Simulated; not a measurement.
# Na8O11NGe4, a composed functional: a self-consistent calculation at fixed positions

Program: an electronic-structure code (development build), plane waves with its own PAW datasets. The cell is a crystal's, with a point defect. It was generated, and needn't be a real material.

## Input

Lengths are in Å, energies in eV and positions fractional. Keys for the starting density, mixing and convergence are left out.

```yaml
crystal:
  lattice:
    - [0.010254, 6.091404, 0.018505]
    - [5.314315, -3.05139, -4.850522]
    - [-5.307491, 3.022147, -4.824492]
  atoms:
    - { symbol: Na, position: [0.510102, 0.674657, 0.337326] }
    - { symbol: Na, position: [0.513347, 0.166712, 0.831679] }
    - { symbol: Na, position: [0.49306, 0.081623, 0.414401] }
    - { symbol: Na, position: [0.493447, 0.579855, 0.9218] }
    - { symbol: Na, position: [0.171637, 0.829945, 0.172716] }
    - { symbol: Na, position: [0.1694, 0.336172, 0.669269] }
    - { symbol: Na, position: [0.826336, 0.413653, 0.080415] }
    - { symbol: Na, position: [0.827656, 0.920631, 0.578503] }
    - { symbol: O, position: [0.109382, 0.052149, 0.051501] }
    - { symbol: O, position: [0.097919, 0.553155, 0.5502] }
    - { symbol: "N", position: [0.898031, 0.301831, 0.301325] }
    - { symbol: O, position: [0.904382, 0.809584, 0.806684] }
    - { symbol: O, position: [0.431426, 0.399074, 0.12486] }
    - { symbol: O, position: [0.424697, 0.89593, 0.624412] }
    - { symbol: O, position: [0.563189, 0.876402, 0.143807] }
    - { symbol: O, position: [0.570621, 0.375773, 0.652674] }
    - { symbol: O, position: [0.165223, 0.130857, 0.388402] }
    - { symbol: O, position: [0.160516, 0.627058, 0.889784] }
    - { symbol: O, position: [0.850729, 0.64717, 0.3706] }
    - { symbol: O, position: [0.840843, 0.153933, 0.873399] }
    - { symbol: Ge, position: [0.158741, 0.233069, 0.240056] }
    - { symbol: Ge, position: [0.16516, 0.739103, 0.731506] }
    - { symbol: Ge, position: [0.842309, 0.491702, 0.480121] }
    - { symbol: Ge, position: [0.832335, 0.980701, 0.985575] }
kpoints:
  mp_grid: { grid: [4, 3, 3], shift: [0.0, 0.0, 0.5] }
magnetization:
  spin_polarized: false
scf:
  occupations: { method: fermi_dirac }
  lower_state_search: "off"
hamiltonian:
  pseudopotentials: { kind: paw }
  xc: { exchange: { rpw86: 0.85, slater: 0.15 }, correlation: lyp }
basis:
  ecutwfc: 420
```

## Result

- Free energy: -35806.1200 eV per cell, -1491.9217 eV per atom (its zero depends on the PAW datasets)
- Energy extrapolated to zero smearing: -35806.0321 eV per cell
- Valence electrons: 199
- k-points at the start of the run: 19
- Spin: not polarised

Electrons near each atom are the smooth valence density's integral over a sphere (radii in Å: Na 1.40, O 0.95, N 1.02, Ge 1.40). The spheres may overlap, only waves up to 11 Å⁻¹ are summed, and the values aren't ionic charges.

| Atom | Electrons |
|---|---|
| Na 1 | 8.47 |
| Na 2 | 8.55 |
| Na 3 | 8.52 |
| Na 4 | 8.51 |
| Na 5 | 8.54 |
| Na 6 | 8.50 |
| Na 7 | 8.53 |
| Na 8 | 8.46 |
| O 9 | 5.83 |
| O 10 | 5.90 |
| N 11 | 5.05 |
| O 12 | 5.91 |
| O 13 | 5.75 |
| O 14 | 5.85 |
| O 15 | 5.83 |
| O 16 | 5.72 |
| O 17 | 5.91 |
| O 18 | 5.81 |
| O 19 | 5.86 |
| O 20 | 5.74 |
| Ge 21 | 15.86 |
| Ge 22 | 15.80 |
| Ge 23 | 15.67 |
| Ge 24 | 15.34 |

Long-wave Fourier components of the smooth valence density, as the integral over the cell of the density times exp(-iG·r), in electrons:

| h k l | d, Å | Re | Im |
|---|---|---|---|
| 0 1 0 | 7.161 | 0.85 | 1.51 |
| 0 0 1 | 7.151 | 0.00 | 0.05 |
| 0 1 -1 | 5.316 | 29.8 | -0.70 |
| 1 0 0 | 5.293 | 17.1 | -0.91 |
| 1 -1 1 | 5.278 | 16.8 | -1.28 |
| 1 -1 0 | 5.169 | -1.06 | -0.75 |
| 1 0 1 | 5.141 | -1.68 | 1.64 |
| 0 1 1 | 4.837 | 0.93 | -1.69 |
| 1 0 -1 | 3.710 | -0.59 | 1.03 |
| 1 1 0 | 3.702 | -0.60 | 0.78 |
| 1 -2 1 | 3.702 | 2.36 | -3.30 |
| 1 -1 2 | 3.689 | 1.08 | 2.55 |
| 0 2 0 | 3.580 | 0.12 | 0.28 |
| 1 -1 -1 | 3.579 | 11.3 | 27.3 |

This state isn't known to be the ground state.
